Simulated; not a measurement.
# Pd10I6, a composed functional: a self-consistent calculation at fixed positions

Program: an electronic-structure code (development build), plane waves with its own PAW datasets. The cell is a known structure type with other elements put in, at an estimated volume. It was generated, and needn't be a real material.

## Input

Lengths are in Å, energies in eV and positions fractional. Keys for the starting density, mixing and convergence are left out.

```yaml
crystal:
  lattice:
    - [12.294394, 0.0, 0.0]
    - [0.0, 6.247605, 0.0]
    - [0.0, 0.0, 4.729214]
  atoms:
    - { symbol: Pd, position: [0.23, 0.09, 0.0] }
    - { symbol: Pd, position: [0.77, 0.91, 0.0] }
    - { symbol: Pd, position: [0.73, 0.41, 0.0] }
    - { symbol: Pd, position: [0.27, 0.59, 0.0] }
    - { symbol: I, position: [0.15, 0.34, 0.5] }
    - { symbol: I, position: [0.85, 0.66, 0.5] }
    - { symbol: I, position: [0.65, 0.16, 0.5] }
    - { symbol: I, position: [0.35, 0.84, 0.5] }
    - { symbol: Pd, position: [0.0, 0.5, 0.0] }
    - { symbol: Pd, position: [0.5, 0.0, 0.0] }
    - { symbol: Pd, position: [0.39, 0.32, 0.5] }
    - { symbol: Pd, position: [0.61, 0.68, 0.5] }
    - { symbol: Pd, position: [0.89, 0.18, 0.5] }
    - { symbol: Pd, position: [0.11, 0.82, 0.5] }
    - { symbol: I, position: [0.0, 0.0, 0.0] }
    - { symbol: I, position: [0.5, 0.5, 0.0] }
kpoints:
  mp_grid: { grid: [2, 3, 4], shift: [0.0, 0.0, 0.0] }
magnetization:
  spin_polarized: false
scf:
  occupations: { method: fermi_dirac }
  lower_state_search: "off"
hamiltonian:
  pseudopotentials: { kind: paw }
  xc:
    exchange: { pbe: { weight: 1.0, kappa: 1.23, mu: 0.1528 } }
    correlation: lyp
basis:
  ecutwfc: 420
```

## Result

- Free energy: -113904.5195 eV per cell, -7119.0325 eV per atom (its zero depends on the PAW datasets)
- Energy extrapolated to zero smearing: -113904.2773 eV per cell
- Valence electrons: 282
- k-points at the start of the run: 12
- Spin: not polarised

Electrons near each atom are the smooth valence density's integral over a sphere (radii in Å: Pd 1.40, I 1.40). The spheres may overlap, only waves up to 11 Å⁻¹ are summed, and the values aren't ionic charges.

| Atom | Electrons |
|---|---|
| Pd 1 | 17.03 |
| Pd 2 | 17.03 |
| Pd 3 | 17.03 |
| Pd 4 | 17.03 |
| I 5 | 14.98 |
| I 6 | 14.98 |
| I 7 | 14.98 |
| I 8 | 14.98 |
| Pd 9 | 16.97 |
| Pd 10 | 16.97 |
| Pd 11 | 17.04 |
| Pd 12 | 17.04 |
| Pd 13 | 17.04 |
| Pd 14 | 17.04 |
| I 15 | 15.02 |
| I 16 | 15.02 |

Long-wave Fourier components of the smooth valence density, as its integral over the cell times exp(-iG·r), in electrons:

| h k l | d, Å | Re | Im |
|---|---|---|---|
| 2 0 0 | 6.147 | -6.94 | 0.00 |
| 1 1 0 | 5.570 | 6.35 | 0.00 |
| 1 -1 0 | 5.570 | 6.35 | 0.00 |
| 0 0 1 | 4.729 | 3.12 | 0.00 |
| 2 1 0 | 4.382 | 2.44 | 0.00 |
| 2 -1 0 | 4.382 | -2.44 | 0.00 |
| 2 0 1 | 3.748 | 2.85 | 0.00 |
| 2 0 -1 | 3.748 | 2.85 | 0.00 |
| 1 1 1 | 3.605 | -0.54 | 0.00 |
| 1 1 -1 | 3.605 | -0.54 | 0.00 |
| 1 -1 1 | 3.605 | -0.54 | 0.00 |
| 1 -1 -1 | 3.605 | -0.54 | 0.00 |
| 3 1 0 | 3.427 | -7.15 | 0.00 |
| 3 -1 0 | 3.427 | -7.15 | 0.00 |

This state isn't known to be the ground state.
